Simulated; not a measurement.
# Co2PdGaNSiC, PBE: a self-consistent calculation at fixed positions

Program: an electronic-structure code (development build), plane waves with its own PAW datasets. The cell is a stack of two films. It was generated, and needn't be a real material.

## Input

Lengths are in Å, energies in eV and positions fractional. Keys for the starting density, mixing and convergence are left out.

```yaml
crystal:
  lattice:
    - [3.550379, 0.012235, -0.000788]
    - [1.764594, -3.046713, 0.00268]
    - [-0.001519, -0.006842, 6.887541]
  atoms:
    - { symbol: Co, position: [0.138127, 0.762749, 0.261479], spin: 0.33 }
    - { symbol: Co, position: [0.918282, 0.410148, 0.561181], spin: -0.33 }
    - { symbol: Pd, position: [0.54083, 0.03369, 0.397249], spin: -2.57 }
    - { symbol: Ga, position: [0.83821, 0.389588, 0.070103] }
    - { symbol: "N", position: [0.714157, 0.201526, 0.893544] }
    - { symbol: Si, position: [0.388969, 0.859502, 0.832646] }
    - { symbol: C, position: [0.117676, 0.504069, 0.751173] }
kpoints:
  mp_grid: { grid: [6, 6, 3], shift: [0.0, 0.0, 0.0] }
magnetization:
  spin_polarized: true
scf:
  occupations: { method: fermi_dirac, width: 0.0802 }
  lower_state_search: "off"
hamiltonian:
  pseudopotentials: { kind: paw }
  xc: pbe
basis:
  ecutwfc: 420
```

## Result

- Free energy: -22267.4168 eV per cell, -3181.0595 eV per atom (its zero depends on the PAW datasets)
- Valence electrons: 78
- Spin: collinear
- Total spin moment of the cell: about -1.8 μB

Electrons near each atom are the smooth valence density's integral over a sphere (radii in Å: Co 1.39, Pd 1.40, Ga 1.40, N 1.02, Si 1.40, C 1.06). The spheres may overlap, only waves up to 11 Å⁻¹ are summed, and the values aren't ionic charges. The spin moments are the program's own, from other spheres that don't overlap.

| Atom | Electrons | Spin moment, μB |
|---|---|---|
| Co 1 | 17.51 | -1.08 |
| Co 2 | 17.86 | -0.38 |
| Pd 3 | 18.10 | -0.24 |
| Ga 4 | 13.68 | 0.00 |
| N 5 | 5.22 | 0.00 |
| Si 6 | 4.18 | -0.01 |
| C 7 | 4.16 | 0.01 |

Long-wave Fourier components of the smooth valence density, as its integral over the cell times exp(-iG·r), in electrons:

| h k l | d, Å | Re | Im |
|---|---|---|---|
| 0 0 1 | 6.888 | -13.0 | -15.7 |
| 0 0 2 | 3.444 | 3.51 | 2.17 |
| 1 0 0 | 3.078 | 13.0 | 8.35 |
| 1 1 0 | 3.060 | -3.72 | -5.17 |
| 0 1 0 | 3.053 | -5.90 | -4.74 |
| 1 0 -1 | 2.812 | 8.06 | 0.67 |
| 1 0 1 | 2.809 | -5.28 | 3.06 |
| 1 1 1 | 2.797 | 24.3 | -7.93 |
| 1 1 -1 | 2.796 | 7.15 | 4.93 |
| 0 1 1 | 2.793 | 7.87 | -9.71 |
| 0 1 -1 | 2.789 | -16.1 | 9.33 |
| 1 0 -2 | 2.297 | -6.64 | 36.0 |
| 0 0 3 | 2.296 | 1.68 | 5.27 |
| 1 0 2 | 2.293 | 4.14 | 0.71 |

This state isn't known to be the ground state.
